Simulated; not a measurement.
# Ho4In4Ag8, a composed functional: a self-consistent calculation at fixed positions

Program: an electronic-structure code (development build), plane waves with its own PAW datasets. The cell is a slab in vacuum. It was generated, and needn't be a real material.

## Input

Lengths are in Å, energies in eV and positions fractional. Keys for the starting density, mixing and convergence are left out.

```yaml
crystal:
  lattice:
    - [4.884578, 0.0, 0.0]
    - [0.058669, -6.739427, 0.0]
    - [0.0, 0.0, 24.33586405]
  atoms:
    - { symbol: Ho, position: [0.740548, 0.246048, 0.34996373] }
    - { symbol: Ho, position: [0.235115, 0.738627, 0.4518367] }
    - { symbol: Ho, position: [0.709972, 0.219051, 0.54834863] }
    - { symbol: Ho, position: [0.203208, 0.725727, 0.65012776] }
    - { symbol: In, position: [0.752685, 0.740118, 0.35104204] }
    - { symbol: In, position: [0.245192, 0.244266, 0.45184139] }
    - { symbol: In, position: [0.71351, 0.730611, 0.54973658] }
    - { symbol: In, position: [0.223657, 0.219738, 0.65067825] }
    - { symbol: Ag, position: [0.248025, 0.493002, 0.35055566] }
    - { symbol: Ag, position: [0.724822, 0.980927, 0.45337557] }
    - { symbol: Ag, position: [0.216584, 0.487697, 0.55155461] }
    - { symbol: Ag, position: [0.704633, 0.977271, 0.65072126] }
    - { symbol: Ag, position: [0.238551, 0.987503, 0.34927874] }
    - { symbol: Ag, position: [0.74782, 0.483492, 0.45147935] }
    - { symbol: Ag, position: [0.217174, 0.980727, 0.55267671] }
    - { symbol: Ag, position: [0.713802, 0.468398, 0.65067903] }
kpoints:
  mp_grid: { grid: [4, 3, 1], shift: [0.5, 0.5, 0.0] }
magnetization:
  spin_polarized: false
scf:
  occupations: { method: fermi_dirac }
  lower_state_search: "off"
hamiltonian:
  pseudopotentials: { kind: paw }
  xc: { exchange: slater, correlation: pbe }
efield:
  axis: 3
  dipole_correction: true
  amplitude: 0.156
basis:
  ecutwfc: 420
```

## Result

- Free energy: -124926.8635 eV per cell, -7807.9290 eV per atom (its zero depends on the PAW datasets)
- Energy extrapolated to zero smearing: -124925.3767 eV per cell
- Valence electrons: 288
- k-points at the start of the run: 6
- Spin: not polarised

Electrons near each atom are the smooth valence density's integral over a sphere (radii in Å: Ho 1.40, In 1.40, Ag 1.40). The spheres may overlap, only waves up to 11 Å⁻¹ are summed, and the values aren't ionic charges.

| Atom | Electrons |
|---|---|
| Ho 1 | 18.94 |
| Ho 2 | 19.02 |
| Ho 3 | 19.03 |
| Ho 4 | 18.96 |
| In 5 | 11.44 |
| In 6 | 11.49 |
| In 7 | 11.51 |
| In 8 | 11.45 |
| Ag 9 | 18.04 |
| Ag 10 | 18.14 |
| Ag 11 | 18.13 |
| Ag 12 | 18.04 |
| Ag 13 | 18.02 |
| Ag 14 | 18.14 |
| Ag 15 | 18.15 |
| Ag 16 | 18.02 |

Long-wave Fourier components of the smooth valence density, as its integral over the cell times exp(-iG·r), in electrons:

| h k l | d, Å | Re | Im |
|---|---|---|---|
| 0 0 1 | 24.336 | -220 | 1.29 |
| 0 0 2 | 12.168 | 70.3 | -1.75 |
| 0 0 3 | 8.112 | 47.3 | 1.31 |
| 0 1 0 | 6.739 | 0.41 | 0.88 |
| 0 1 1 | 6.495 | -6.98 | -0.06 |
| 0 1 -1 | 6.495 | 5.84 | -2.00 |
| 0 0 4 | 6.084 | -61.2 | -0.58 |
| 0 1 2 | 5.896 | 5.72 | -0.86 |
| 0 1 -2 | 5.896 | -3.70 | 3.29 |
| 0 1 3 | 5.184 | 4.69 | 2.16 |
| 0 1 -3 | 5.184 | -7.70 | -4.06 |
| 1 0 0 | 4.884 | -1.81 | -0.43 |
| 0 0 5 | 4.867 | -3.32 | 0.03 |
| 1 0 1 | 4.789 | -3.05 | -1.18 |

This state isn't known to be the ground state.
